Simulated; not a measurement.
# Co4Ga12, PBEsol: a self-consistent calculation at fixed positions

Program: an electronic-structure code (development build), plane waves with its own PAW datasets. The cell matches entry 1525237 of the Crystallography Open Database, at 1.049 times its volume per atom.

## Input

Lengths are in Å, energies in eV and positions fractional. Keys for the starting density, mixing and convergence are left out.

```yaml
crystal:
  lattice:
    - [6.359768, 0.0, 0.0]
    - [0.0, 6.359768, 0.0]
    - [0.0, 0.0, 6.359768]
  atoms:
    - { symbol: Co, position: [0.353, 0.147, 0.25] }
    - { symbol: Co, position: [0.147, 0.647, 0.75] }
    - { symbol: Co, position: [0.647, 0.853, 0.25] }
    - { symbol: Co, position: [0.853, 0.353, 0.75] }
    - { symbol: Ga, position: [0.0, 0.0, 0.25] }
    - { symbol: Ga, position: [0.0, 0.0, 0.75] }
    - { symbol: Ga, position: [0.5, 0.5, 0.75] }
    - { symbol: Ga, position: [0.5, 0.5, 0.25] }
    - { symbol: Ga, position: [0.153, 0.347, 0.0] }
    - { symbol: Ga, position: [0.347, 0.847, 0.0] }
    - { symbol: Ga, position: [0.847, 0.653, 0.0] }
    - { symbol: Ga, position: [0.653, 0.153, 0.0] }
    - { symbol: Ga, position: [0.347, 0.847, 0.5] }
    - { symbol: Ga, position: [0.153, 0.347, 0.5] }
    - { symbol: Ga, position: [0.653, 0.153, 0.5] }
    - { symbol: Ga, position: [0.847, 0.653, 0.5] }
kpoints:
  mp_grid: { grid: [3, 3, 3], shift: [0.5, 0.5, 0.5] }
magnetization:
  spin_polarized: false
scf:
  occupations: { method: fermi_dirac }
  lower_state_search: "off"
hamiltonian:
  pseudopotentials: { kind: paw }
  xc: pbesol
basis:
  ecutwfc: 420
```

## Result

- Free energy: -65294.7781 eV per cell, -4080.9236 eV per atom (its zero depends on the PAW datasets)
- Energy extrapolated to zero smearing: -65294.6867 eV per cell
- Valence electrons: 224
- k-points at the start of the run: 6
- Spin: not polarised

Electrons near each atom are the smooth valence density's integral over a sphere (radii in Å: Co 1.39, Ga 1.40). The spheres may overlap, only waves up to 11 Å⁻¹ are summed, and the values aren't ionic charges.

| Atom | Electrons |
|---|---|
| Co 1 | 17.09 |
| Co 2 | 17.09 |
| Co 3 | 17.09 |
| Co 4 | 17.09 |
| Ga 5 | 12.03 |
| Ga 6 | 12.03 |
| Ga 7 | 12.03 |
| Ga 8 | 12.03 |
| Ga 9 | 12.05 |
| Ga 10 | 12.05 |
| Ga 11 | 12.05 |
| Ga 12 | 12.05 |
| Ga 13 | 12.05 |
| Ga 14 | 12.05 |
| Ga 15 | 12.05 |
| Ga 16 | 12.05 |

Long-wave Fourier components of the smooth valence density, as its integral over the cell times exp(-iG·r), in electrons:

| h k l | d, Å | Re | Im |
|---|---|---|---|
| 0 1 1 | 4.497 | 0.00 | -35.6 |
| 0 1 -1 | 4.497 | 0.00 | 35.6 |
| 1 0 1 | 4.497 | 0.00 | 35.6 |
| 1 0 -1 | 4.497 | 0.00 | -35.6 |
| 1 1 0 | 4.497 | -6.64 | 0.00 |
| 1 -1 0 | 4.497 | -6.64 | 0.00 |
| 1 1 1 | 3.672 | 0.00 | 35.3 |
| 1 1 -1 | 3.672 | 0.00 | -35.3 |
| 1 -1 1 | 3.672 | 0.00 | -35.3 |
| 1 -1 -1 | 3.672 | 0.00 | 35.3 |
| 0 0 2 | 3.180 | -14.7 | 0.00 |
| 0 2 0 | 3.180 | -2.79 | 0.00 |
| 2 0 0 | 3.180 | -2.79 | 0.00 |
| 1 2 0 | 2.844 | 16.4 | 0.00 |

This state isn't known to be the ground state.
